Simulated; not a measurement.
# Ca4Si4Ce2, r2SCAN: a self-consistent calculation at fixed positions

Program: an electronic-structure code (development build), plane waves with its own PAW datasets. The cell is a known structure type with other elements put in, at an estimated volume. It was generated, and needn't be a real material.

## Input

Lengths are in Å, energies in eV and positions fractional. Keys for the starting density, mixing and convergence are left out.

```yaml
crystal:
  lattice:
    - [4.5128218, 0.0, 6.12150939]
    - [0.0, 4.5128218, 0.0]
    - [4.5128218, 0.0, -6.12150939]
  atoms:
    - { symbol: Ca, position: [0.25, 0.5, 0.75] }
    - { symbol: Ca, position: [0.75, 0.5, 0.25] }
    - { symbol: Ca, position: [0.0, 0.0, 0.5] }
    - { symbol: Ca, position: [0.5, 0.0, 0.0] }
    - { symbol: Si, position: [0.37, 0.5, 0.13] }
    - { symbol: Si, position: [0.87, 0.5, 0.63] }
    - { symbol: Si, position: [0.13, 0.5, 0.37] }
    - { symbol: Si, position: [0.63, 0.5, 0.87] }
    - { symbol: Ce, position: [0.0, 0.0, 0.0], spin: 1.0 }
    - { symbol: Ce, position: [0.5, 0.0, 0.5], spin: -1.0 }
kpoints:
  mp_grid: { grid: [3, 4, 3], shift: [0.0, 0.5, 0.0] }
magnetization:
  spin_polarized: true
scf:
  occupations: { method: gaussian, width: 0.2035 }
hamiltonian:
  pseudopotentials: { kind: paw }
  xc: r2scan
basis:
  ecutwfc: 500
```

## Result

- Free energy: -23023.8809 eV per cell, -2302.3881 eV per atom (its zero depends on the PAW datasets)
- Energy extrapolated to zero smearing: -23023.8399 eV per cell
- Valence electrons: 80
- k-points at the start of the run: 18 (the crystal's symmetry wasn't imposed)
- Spin: collinear
- Total spin moment of the cell: about 0.0 μB

Electrons near each atom are the smooth valence density's integral over a sphere (radii in Å: Ca 1.40, Si 1.40, Ce 1.40). The spheres may overlap, only waves up to 11 Å⁻¹ are summed, and the values aren't ionic charges. The spin moments are the program's own, from other spheres that don't overlap.

| Atom | Electrons | Spin moment, μB |
|---|---|---|
| Ca 1 | 8.71 | 0.00 |
| Ca 2 | 8.71 | 0.00 |
| Ca 3 | 8.71 | 0.00 |
| Ca 4 | 8.71 | 0.00 |
| Si 5 | 3.27 | 0.00 |
| Si 6 | 3.27 | 0.00 |
| Si 7 | 3.27 | 0.00 |
| Si 8 | 3.27 | 0.00 |
| Ce 9 | 9.19 | 1.23 |
| Ce 10 | 9.19 | -1.23 |

Long-wave Fourier components of the smooth valence density, as its integral over the cell times exp(-iG·r), in electrons:

| h k l | d, Å | Re | Im |
|---|---|---|---|
| 1 0 -1 | 6.122 | -14.4 | 0.00 |
| 0 1 0 | 4.513 | 5.30 | 0.00 |
| 1 0 1 | 4.513 | 5.28 | 0.00 |
| 0 0 2 | 3.632 | 11.7 | 0.00 |
| 1 1 -1 | 3.632 | 11.7 | 0.00 |
| 1 -1 -1 | 3.632 | 11.7 | 0.00 |
| 2 0 0 | 3.632 | 11.7 | 0.00 |
| 1 1 1 | 3.191 | -8.55 | 0.00 |
| 1 -1 1 | 3.191 | -8.55 | 0.00 |
| 2 0 -2 | 3.061 | 26.8 | 0.00 |
| 0 1 2 | 2.830 | 29.7 | 0.00 |
| 0 1 -2 | 2.830 | 29.7 | 0.00 |
| 2 1 0 | 2.830 | 29.7 | 0.00 |
| 2 -1 0 | 2.830 | 29.7 | 0.00 |

This state isn't known to be the ground state. An open f shell has many self-consistent states, and a run often ends in a higher one.
